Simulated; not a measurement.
# Cs2LiAlF6, HSE06: a self-consistent calculation at fixed positions

Program: an electronic-structure code (development build), plane waves with its own PAW datasets. The cell is a known structure type with other elements put in, then strained and with its atoms displaced. It was generated, and needn't be a real material.

## Input

Lengths are in Å, energies in eV and positions fractional. Keys for the starting density, mixing and convergence are left out.

```yaml
crystal:
  lattice:
    - [-0.003075, 3.983206, 3.980621]
    - [3.975908, 0.002503, 3.975043]
    - [3.96702, 3.968742, 0.01139]
  atoms:
    - { symbol: Cs, position: [0.232629, 0.234058, 0.258186] }
    - { symbol: Cs, position: [0.729745, 0.783468, 0.755061] }
    - { symbol: Li, position: [0.504938, 0.49989, 0.525762] }
    - { symbol: Al, position: [0.960135, 0.011163, 0.039528] }
    - { symbol: F, position: [0.758841, 0.219967, 0.242553] }
    - { symbol: F, position: [0.222992, 0.796996, 0.208207] }
    - { symbol: F, position: [0.270675, 0.79456, 0.751171] }
    - { symbol: F, position: [0.756416, 0.236667, 0.760829] }
    - { symbol: F, position: [0.162212, 0.21442, 0.847145] }
    - { symbol: F, position: [0.762824, 0.748196, 0.223022] }
kpoints:
  mp_grid: { grid: [2, 2, 2], shift: [0, 0, 0] }
magnetization:
  spin_polarized: false
scf:
  occupations: { method: gaussian, width: 0.1471 }
hamiltonian:
  pseudopotentials: { kind: paw }
  xc: hse06
basis:
  ecutwfc: 420
```

## Result

The hybrid ran on the mesh above. Its free energy and density were then corrected to a 4×4×4 mesh, by adding the change that a PBE run showed between the two meshes.

- Free energy: -16954.8140 eV per cell, -1695.4814 eV per atom (its zero depends on the PAW datasets)
- Valence electrons: 66
- k-points at the start of the run: 8
- Spin: not polarised

Electrons near each atom are the smooth valence density's integral over a sphere (radii in Å: Cs 1.40, Li 1.40, Al 1.40, F 0.96). The spheres may overlap, only waves up to 11 Å⁻¹ are summed, and the values aren't ionic charges.

| Atom | Electrons |
|---|---|
| Cs 1 | 6.85 |
| Cs 2 | 6.85 |
| Li 3 | 2.98 |
| Al 4 | 5.72 |
| F 5 | 6.88 |
| F 6 | 6.86 |
| F 7 | 6.80 |
| F 8 | 6.81 |
| F 9 | 6.91 |
| F 10 | 6.81 |

Long-wave Fourier components of the smooth valence density, as its integral over the cell times exp(-iG·r), in electrons:

| h k l | d, Å | Re | Im |
|---|---|---|---|
| 1 0 0 | 4.597 | 3.69 | 1.35 |
| 1 1 1 | 4.592 | 2.83 | -0.01 |
| 0 1 0 | 4.588 | 7.47 | -0.39 |
| 0 0 1 | 4.575 | 6.14 | -0.73 |
| 1 0 1 | 3.975 | 6.41 | -3.79 |
| 0 1 1 | 3.973 | 5.83 | -0.80 |
| 1 1 0 | 3.972 | 7.22 | -6.59 |
| 2 1 1 | 2.816 | -2.77 | -6.79 |
| 1 -1 0 | 2.814 | -3.06 | 0.92 |
| 1 2 1 | 2.811 | -1.74 | -2.33 |
| 1 0 -1 | 2.807 | -0.10 | -1.58 |
| 1 1 2 | 2.806 | -3.29 | -2.38 |
| 0 1 -1 | 2.804 | -1.10 | -1.55 |
| 2 0 1 | 2.401 | -3.55 | 0.32 |

This state isn't known to be the ground state.
